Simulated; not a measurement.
# Pt3F9, a composed functional: a self-consistent calculation at fixed positions

Program: an electronic-structure code (development build), plane waves with its own PAW datasets. The cell is a known structure type with other elements put in, at an estimated volume. It was generated, and needn't be a real material.

## Input

Lengths are in Å, energies in eV and positions fractional. Keys for the starting density, mixing and convergence are left out.

```yaml
crystal:
  lattice:
    - [2.485909, 4.305717, 0.0]
    - [-2.485909, 4.305717, 0.0]
    - [0.0, 0.0, 6.938131]
  atoms:
    - { symbol: Pt, position: [0.0, 0.0, 0.0] }
    - { symbol: Pt, position: [0.3333, 0.3334, 0.667] }
    - { symbol: Pt, position: [0.6667, 0.6666, 0.333] }
    - { symbol: F, position: [0.667, 0.0, 0.5] }
    - { symbol: F, position: [0.333, 0.667, 0.5] }
    - { symbol: F, position: [0.0, 0.333, 0.5] }
    - { symbol: F, position: [0.167, 0.666, 0.167] }
    - { symbol: F, position: [0.167, 0.167, 0.167] }
    - { symbol: F, position: [0.666, 0.167, 0.167] }
    - { symbol: F, position: [0.833, 0.334, 0.833] }
    - { symbol: F, position: [0.334, 0.833, 0.833] }
    - { symbol: F, position: [0.833, 0.833, 0.833] }
kpoints:
  mp_grid: { grid: [4, 4, 3], shift: [0.0, 0.0, 0.0] }
magnetization:
  spin_polarized: false
scf:
  occupations: { method: fermi_dirac }
  lower_state_search: "off"
hamiltonian:
  pseudopotentials: { kind: paw }
  xc: { exchange: r2scan, correlation: pbe }
basis:
  ecutwfc: 500
```

## Result

- Free energy: -44877.6255 eV per cell, -3739.8021 eV per atom (its zero depends on the PAW datasets)
- Energy extrapolated to zero smearing: -44877.5138 eV per cell
- Valence electrons: 117
- k-points at the start of the run: 17
- Spin: not polarised

Electrons near each atom are the smooth valence density's integral over a sphere (radii in Å: Pt 1.40, F 0.96). The spheres may overlap, only waves up to 11 Å⁻¹ are summed, and the values aren't ionic charges.

| Atom | Electrons |
|---|---|
| Pt 1 | 18.57 |
| Pt 2 | 16.61 |
| Pt 3 | 16.61 |
| F 4 | 6.72 |
| F 5 | 6.72 |
| F 6 | 6.72 |
| F 7 | 6.79 |
| F 8 | 6.79 |
| F 9 | 6.79 |
| F 10 | 6.79 |
| F 11 | 6.79 |
| F 12 | 6.79 |

Long-wave Fourier components of the smooth valence density, as its integral over the cell times exp(-iG·r), in electrons:

| h k l | d, Å | Re | Im |
|---|---|---|---|
| 0 0 1 | 6.938 | -0.03 | 0.00 |
| 0 1 0 | 4.306 | 6.06 | 0.00 |
| 1 0 0 | 4.306 | 6.07 | 0.00 |
| 1 1 0 | 4.306 | 6.07 | 0.00 |
| 0 1 1 | 3.659 | 31.0 | 0.00 |
| 0 1 -1 | 3.659 | 11.7 | 0.00 |
| 1 0 1 | 3.659 | 31.0 | 0.00 |
| 1 0 -1 | 3.659 | 11.7 | 0.00 |
| 1 1 1 | 3.659 | 11.7 | 0.00 |
| 1 1 -1 | 3.659 | 31.0 | 0.00 |
| 0 0 2 | 3.469 | -0.38 | 0.00 |
| 0 1 2 | 2.701 | -10.4 | 0.00 |
| 0 1 -2 | 2.701 | 34.2 | 0.00 |
| 1 0 2 | 2.701 | -10.4 | 0.00 |

This state isn't known to be the ground state.
